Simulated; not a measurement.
# DySr7S8, r2SCAN: a self-consistent calculation at fixed positions

Program: an electronic-structure code (development build), plane waves with its own PAW datasets. The cell is a crystal's, with a point defect. It was generated, and needn't be a real material.

## Input

Lengths are in Å, energies in eV and positions fractional. Keys for the starting density, mixing and convergence are left out.

```yaml
crystal:
  lattice:
    - [0.0, 5.97526159, 5.97526159]
    - [5.97526159, 0.0, 5.97526159]
    - [5.97526159, 5.97526159, 0.0]
  atoms:
    - { symbol: Dy, position: [0.0, 0.0, 0.0], spin: 4.0 }
    - { symbol: Sr, position: [0.0, 0.0, 0.5] }
    - { symbol: Sr, position: [0.0, 0.5, 0.0] }
    - { symbol: Sr, position: [0.0, 0.5, 0.5] }
    - { symbol: Sr, position: [0.5, 0.0, 0.0] }
    - { symbol: Sr, position: [0.5, 0.0, 0.5] }
    - { symbol: Sr, position: [0.5, 0.5, 0.0] }
    - { symbol: Sr, position: [0.5, 0.5, 0.5] }
    - { symbol: S, position: [0.25, 0.25, 0.25] }
    - { symbol: S, position: [0.25, 0.25, 0.75] }
    - { symbol: S, position: [0.25, 0.75, 0.25] }
    - { symbol: S, position: [0.25, 0.75, 0.75] }
    - { symbol: S, position: [0.75, 0.25, 0.25] }
    - { symbol: S, position: [0.75, 0.25, 0.75] }
    - { symbol: S, position: [0.75, 0.75, 0.25] }
    - { symbol: S, position: [0.75, 0.75, 0.75] }
kpoints:
  mp_grid: { grid: [3, 3, 3], shift: [0.0, 0.0, 0.0] }
magnetization:
  spin_polarized: true
scf:
  occupations: { method: fermi_dirac }
hamiltonian:
  pseudopotentials: { kind: paw }
  xc: r2scan
basis:
  ecutwfc: 500
```

## Result

- Free energy: -42789.6360 eV per cell, -2674.3522 eV per atom (its zero depends on the PAW datasets)
- Energy extrapolated to zero smearing: -42789.5669 eV per cell
- Valence electrons: 138
- k-points at the start of the run: 14 (the crystal's symmetry wasn't imposed)
- Spin: collinear
- Total spin moment of the cell: about 4.4 μB

Electrons near each atom are the smooth valence density's integral over a sphere (radii in Å: Dy 1.40, Sr 1.40, S 1.32). The spheres may overlap, only waves up to 11 Å⁻¹ are summed, and the values aren't ionic charges. The spin moments are the program's own, from other spheres that don't overlap.

| Atom | Electrons | Spin moment, μB |
|---|---|---|
| Dy 1 | 17.72 | 4.37 |
| Sr 2 | 8.05 | 0.00 |
| Sr 3 | 8.05 | 0.00 |
| Sr 4 | 8.05 | 0.00 |
| Sr 5 | 8.05 | 0.00 |
| Sr 6 | 8.05 | 0.00 |
| Sr 7 | 8.05 | 0.00 |
| Sr 8 | 8.04 | 0.00 |
| S 9 | 5.41 | 0.00 |
| S 10 | 5.40 | -0.01 |
| S 11 | 5.40 | -0.01 |
| S 12 | 5.40 | -0.01 |
| S 13 | 5.40 | -0.01 |
| S 14 | 5.40 | -0.01 |
| S 15 | 5.40 | -0.01 |
| S 16 | 5.41 | 0.00 |

Long-wave Fourier components of the smooth valence density, as its integral over the cell times exp(-iG·r), in electrons:

| h k l | d, Å | Re | Im |
|---|---|---|---|
| 1 1 1 | 6.900 | 9.58 | 0.00 |
| 0 0 1 | 6.900 | 9.57 | 0.00 |
| 0 1 0 | 6.900 | 9.57 | 0.00 |
| 1 0 0 | 6.900 | 9.57 | 0.00 |
| 0 1 1 | 5.975 | 9.37 | 0.00 |
| 1 0 1 | 5.975 | 9.37 | 0.00 |
| 1 1 0 | 5.975 | 9.37 | 0.00 |
| 1 2 1 | 4.225 | 8.92 | 0.00 |
| 2 1 1 | 4.225 | 8.92 | 0.00 |
| 0 1 -1 | 4.225 | 8.92 | 0.00 |
| 1 0 -1 | 4.225 | 8.92 | 0.00 |
| 1 1 2 | 4.225 | 8.92 | 0.00 |
| 1 -1 0 | 4.225 | 8.92 | 0.00 |
| 0 2 1 | 3.603 | 8.56 | 0.00 |

This state isn't known to be the ground state. An open f shell has many self-consistent states, and a run often ends in a higher one.
